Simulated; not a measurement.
# Ru4La2, PBE with spin-orbit coupling: a self-consistent calculation at fixed positions

Program: an electronic-structure code (development build), plane waves with its own PAW datasets. The cell matches entry 1539030 of the Crystallography Open Database, at 1.034 times its volume per atom.

## Input

Lengths are in Å, energies in eV and positions fractional. Keys for the starting density, mixing and convergence are left out.

```yaml
crystal:
  lattice:
    - [0.0, 3.89551288, 3.89551288]
    - [3.89551288, 0.0, 3.89551288]
    - [3.89551288, 3.89551288, 0.0]
  atoms:
    - { symbol: Ru, position: [0.625, 0.625, 0.625], spin: 2, spin_axis: [0.0, 0.70711, 0.70711] }
    - { symbol: Ru, position: [0.125, 0.625, 0.625], spin: 2, spin_axis: [0.0, 0.70711, 0.70711] }
    - { symbol: Ru, position: [0.625, 0.625, 0.125], spin: 2, spin_axis: [0.0, 0.70711, 0.70711] }
    - { symbol: Ru, position: [0.625, 0.125, 0.625], spin: 2, spin_axis: [0.0, 0.70711, 0.70711] }
    - { symbol: La, position: [0.0, 0.0, 0.0] }
    - { symbol: La, position: [0.25, 0.25, 0.25] }
kpoints:
  mp_grid: { grid: [4, 4, 4], shift: [0.0, 0.0, 0.0] }
magnetization:
  noncollinear: true
  spin_orbit: true
scf:
  occupations: { method: gaussian, width: 0.0422 }
hamiltonian:
  pseudopotentials: { kind: paw_fr }
  xc: pbe
basis:
  ecutwfc: 420
```

## Result

- Free energy: -36032.2727 eV per cell, -6005.3788 eV per atom (its zero depends on the PAW datasets)
- Energy extrapolated to zero smearing: -36032.2670 eV per cell
- Valence electrons: 86
- k-points at the start of the run: 18
- Spin: spinor wavefunctions
- Total spin moment of the cell: about (0.0, 0.6, 0.6) μB

Electrons near each atom are the smooth valence density's integral over a sphere (radii in Å: Ru 1.40, La 1.40). The spheres may overlap, only waves up to 11 Å⁻¹ are summed, and the values aren't ionic charges. The spin moments are the program's own, under a smooth weight round each atom that overlaps its neighbours', so an atom can show some of a neighbour's spin and they needn't add up to the total.

| Atom | Electrons | Spin moment (x, y, z), μB |
|---|---|---|
| Ru 1 | 15.10 | 0.00, 0.10, 0.10 |
| Ru 2 | 15.10 | 0.00, 0.10, 0.10 |
| Ru 3 | 15.10 | 0.00, 0.10, 0.10 |
| Ru 4 | 15.10 | 0.00, 0.10, 0.10 |
| La 5 | 8.36 | 0.00, 0.01, 0.01 |
| La 6 | 8.36 | 0.00, 0.01, 0.01 |

Long-wave Fourier components of the smooth valence density, as its integral over the cell times exp(-iG·r), in electrons:

| h k l | d, Å | Re | Im |
|---|---|---|---|
| 0 0 1 | 4.498 | -11.1 | 11.1 |
| 0 1 0 | 4.498 | -11.1 | 11.1 |
| 1 0 0 | 4.498 | -11.1 | 11.1 |
| 1 1 1 | 4.498 | -11.1 | -11.1 |
| 0 1 -1 | 2.755 | 6.67 | 0.00 |
| 1 0 -1 | 2.755 | 6.67 | 0.00 |
| 1 1 2 | 2.755 | 6.67 | 0.00 |
| 1 2 1 | 2.755 | 6.67 | 0.00 |
| 1 -1 0 | 2.755 | 6.67 | 0.00 |
| 2 1 1 | 2.755 | 6.67 | 0.00 |
| 0 1 2 | 2.349 | 12.8 | 12.8 |
| 0 2 1 | 2.349 | 12.8 | 12.8 |
| 1 0 2 | 2.349 | 12.8 | 12.8 |
| 1 1 -1 | 2.349 | 12.8 | -12.8 |

This state isn't known to be the ground state.
